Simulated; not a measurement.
# CH4, PBE: a self-consistent calculation at fixed positions

Program: an electronic-structure code (development build), plane waves with its own PAW datasets. The system is an isolated atom, molecule or cluster in a periodic box.

## Input

Lengths are in Å, energies in eV and positions fractional. Keys for the starting density, mixing and convergence are left out.

```yaml
crystal:
  lattice:
    - [8.827577, 0.0, 0.0]
    - [0.0, 8.90494, 0.0]
    - [0.0, 0.0, 8.693298]
  atoms:
    - { symbol: C, position: [0.476831241, 0.495658941, 0.472569895] }
    - { symbol: H, position: [0.592414363, 0.467985712, 0.440850628] }
    - { symbol: H, position: [0.455517241, 0.595955318, 0.413881308] }
    - { symbol: H, position: [0.407585637, 0.404044682, 0.420092976] }
    - { symbol: H, position: [0.457179206, 0.504919707, 0.586118692] }
kpoints:
  mp_grid: { grid: [1, 1, 1], shift: [0.0, 0.0, 0.0] }
magnetization:
  spin_polarized: false
scf:
  occupations: { method: fermi_dirac }
  lower_state_search: "off"
hamiltonian:
  pseudopotentials: { kind: paw }
  xc: pbe
basis:
  ecutwfc: 420
```

## Result

- Free energy: -315.4608 eV per cell, -63.0922 eV per atom (its zero depends on the PAW datasets)
- Energy extrapolated to zero smearing: -315.4608 eV per cell
- Valence electrons: 8
- k-points at the start of the run: 1
- Spin: not polarised

Electrons near each atom are the smooth valence density's integral over a sphere (radii in Å: C 1.06, H 0.66). The spheres may overlap, only waves up to 11 Å⁻¹ are summed, and the values aren't ionic charges.

| Atom | Electrons |
|---|---|
| C 1 | 4.72 |
| H 2 | 0.88 |
| H 3 | 0.93 |
| H 4 | 0.84 |
| H 5 | 0.98 |

Long-wave Fourier components of the smooth valence density, as its integral over the cell times exp(-iG·r), in electrons:

| h k l | d, Å | Re | Im |
|---|---|---|---|
| 0 1 0 | 8.905 | -7.23 | -0.27 |
| 1 0 0 | 8.828 | -7.15 | -1.06 |
| 0 0 1 | 8.693 | -7.07 | -1.44 |
| 1 1 0 | 6.269 | 6.43 | 1.06 |
| 1 -1 0 | 6.269 | 6.52 | 0.73 |
| 0 1 1 | 6.221 | 6.33 | 1.46 |
| 0 1 -1 | 6.221 | 6.48 | -0.96 |
| 1 0 1 | 6.194 | 6.16 | 2.14 |
| 1 0 -1 | 6.194 | 6.49 | -0.33 |
| 1 1 1 | 5.085 | -5.57 | -1.94 |
| 1 1 -1 | 5.085 | -5.86 | 0.09 |
| 1 -1 1 | 5.085 | -5.72 | -1.67 |
| 1 -1 -1 | 5.085 | -5.86 | 0.47 |
| 0 2 0 | 4.452 | 5.36 | 0.43 |

This state isn't known to be the ground state.
